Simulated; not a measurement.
# PLiSe4Zn, a composed functional: a self-consistent calculation at fixed positions

Program: an electronic-structure code (development build), plane waves with its own PAW datasets. The cell is a known structure type with other elements put in, then strained and with its atoms displaced. It was generated, and needn't be a real material.

## Input

Lengths are in Å, energies in eV and positions fractional. Keys for the starting density, mixing and convergence are left out.

```yaml
crystal:
  lattice:
    - [0.006014, 5.998884, -0.00506]
    - [6.025428, 0.006014, 0.004193]
    - [3.012464, 3.006379, -4.674154]
  atoms:
    - { symbol: P, position: [0.697107, 0.216122, 0.538928] }
    - { symbol: Li, position: [0.417225, 0.478322, 0.047123] }
    - { symbol: Se, position: [0.417213, 0.959557, 0.695698] }
    - { symbol: Se, position: [0.108269, 0.140331, 0.242013] }
    - { symbol: Se, position: [0.831865, 0.3239, 0.732151] }
    - { symbol: Se, position: [0.62381, 0.609058, 0.306537] }
    - { symbol: Zn, position: [0.96095, 0.044896, 0.0349] }
kpoints:
  mp_grid: { grid: [4, 4, 4], shift: [0.0, 0.5, 0.0] }
magnetization:
  spin_polarized: false
scf:
  occupations: { method: gaussian, width: 0.0931 }
  lower_state_search: "off"
hamiltonian:
  pseudopotentials: { kind: paw }
  xc: { exchange: r2scan, correlation: pbesol }
basis:
  ecutwfc: 500
```

## Result

- Free energy: -26234.9290 eV per cell, -3747.8470 eV per atom (its zero depends on the PAW datasets)
- Energy extrapolated to zero smearing: -26234.9290 eV per cell
- Valence electrons: 84
- k-points at the start of the run: 32
- Spin: not polarised

Electrons near each atom are the smooth valence density's integral over a sphere (radii in Å: P 1.39, Li 1.40, Se 1.40, Zn 1.40). The spheres may overlap, only waves up to 11 Å⁻¹ are summed, and the values aren't ionic charges.

| Atom | Electrons |
|---|---|
| P 1 | 6.13 |
| Li 2 | 2.89 |
| Se 3 | 15.70 |
| Se 4 | 15.27 |
| Se 5 | 15.37 |
| Se 6 | 15.10 |
| Zn 7 | 11.51 |

Long-wave Fourier components of the smooth valence density, as its integral over the cell times exp(-iG·r), in electrons:

| h k l | d, Å | Re | Im |
|---|---|---|---|
| 0 1 0 | 5.068 | 13.5 | -17.2 |
| 0 1 1 | 5.061 | 13.7 | 3.01 |
| 1 0 1 | 5.053 | 10.4 | -12.4 |
| 1 0 0 | 5.045 | 2.62 | 10.6 |
| 0 0 1 | 4.674 | -1.12 | -2.14 |
| 1 1 1 | 4.255 | 4.66 | 2.55 |
| 1 -1 0 | 4.247 | 7.93 | 4.01 |
| 1 1 2 | 3.147 | 9.49 | 35.7 |
| 1 -1 1 | 3.147 | 16.9 | -39.0 |
| 1 1 0 | 3.146 | 11.1 | -37.7 |
| 1 -1 -1 | 3.140 | 7.62 | 52.0 |
| 0 2 1 | 3.013 | -28.4 | -2.66 |
| 2 0 1 | 2.999 | -29.3 | 0.47 |
| 0 1 -1 | 2.769 | 1.12 | -8.51 |

This state isn't known to be the ground state.
